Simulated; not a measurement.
# Ca2Sn4Rh4, r2SCAN: a self-consistent calculation at fixed positions

Program: an electronic-structure code (development build), plane waves with its own PAW datasets. The cell is a known structure type with other elements put in, at an estimated volume. It was generated, and needn't be a real material.

## Input

Lengths are in Å, energies in eV and positions fractional. Keys for the starting density, mixing and convergence are left out.

```yaml
crystal:
  lattice:
    - [0.0, 5.428882, 3.426541]
    - [0.0, -5.428882, 3.426541]
    - [6.231463, 0.0, -3.426541]
  atoms:
    - { symbol: Ca, position: [0.0, 0.0, 0.0] }
    - { symbol: Ca, position: [0.75, 0.25, 0.5] }
    - { symbol: Sn, position: [0.3245, 0.6755, 0.0] }
    - { symbol: Sn, position: [0.6755, 0.3245, 0.0] }
    - { symbol: Sn, position: [0.4255, 0.5745, 0.5] }
    - { symbol: Sn, position: [0.0745, 0.9255, 0.5] }
    - { symbol: Rh, position: [0.3707, 0.3707, 0.7414] }
    - { symbol: Rh, position: [0.6293, 0.6293, 0.2586] }
    - { symbol: Rh, position: [0.3793, 0.8793, 0.7586] }
    - { symbol: Rh, position: [0.1207, 0.6207, 0.2414] }
kpoints:
  mp_grid: { grid: [4, 4, 3], shift: [0.5, 0.5, 0.5] }
magnetization:
  spin_polarized: false
scf:
  occupations: { method: fermi_dirac }
  lower_state_search: "off"
hamiltonian:
  pseudopotentials: { kind: paw }
  xc: r2scan
basis:
  ecutwfc: 500
```

## Result

- Free energy: -53462.8499 eV per cell, -5346.2850 eV per atom (its zero depends on the PAW datasets)
- Energy extrapolated to zero smearing: -53462.7665 eV per cell
- Valence electrons: 144
- k-points at the start of the run: 16
- Spin: not polarised

Electrons near each atom are the smooth valence density's integral over a sphere (radii in Å: Ca 1.40, Sn 1.40, Rh 1.40). The spheres may overlap, only waves up to 11 Å⁻¹ are summed, and the values aren't ionic charges.

| Atom | Electrons |
|---|---|
| Ca 1 | 8.25 |
| Ca 2 | 8.25 |
| Sn 3 | 12.69 |
| Sn 4 | 12.69 |
| Sn 5 | 12.69 |
| Sn 6 | 12.69 |
| Rh 7 | 16.62 |
| Rh 8 | 16.62 |
| Rh 9 | 16.62 |
| Rh 10 | 16.62 |

Long-wave Fourier components of the smooth valence density, as its integral over the cell times exp(-iG·r), in electrons:

| h k l | d, Å | Re | Im |
|---|---|---|---|
| 0 1 0 | 5.255 | -22.6 | 22.6 |
| 0 1 -1 | 5.255 | -22.6 | -22.6 |
| 1 0 0 | 5.255 | -22.6 | -22.6 |
| 1 0 -1 | 5.255 | -22.6 | 22.6 |
| 1 -1 1 | 4.093 | -13.4 | 0.00 |
| 1 -1 -1 | 4.093 | -13.4 | 0.00 |
| 0 1 1 | 3.376 | 16.0 | 16.0 |
| 0 1 -2 | 3.376 | 16.0 | -16.0 |
| 1 0 1 | 3.376 | 16.0 | -16.0 |
| 1 0 -2 | 3.376 | 16.0 | 16.0 |
| 0 0 2 | 3.116 | 1.06 | 0.00 |
| 1 -2 0 | 3.100 | 6.90 | -6.90 |
| 1 -2 1 | 3.100 | 6.90 | 6.90 |
| 2 -1 0 | 3.100 | 6.90 | -6.90 |

This state isn't known to be the ground state.
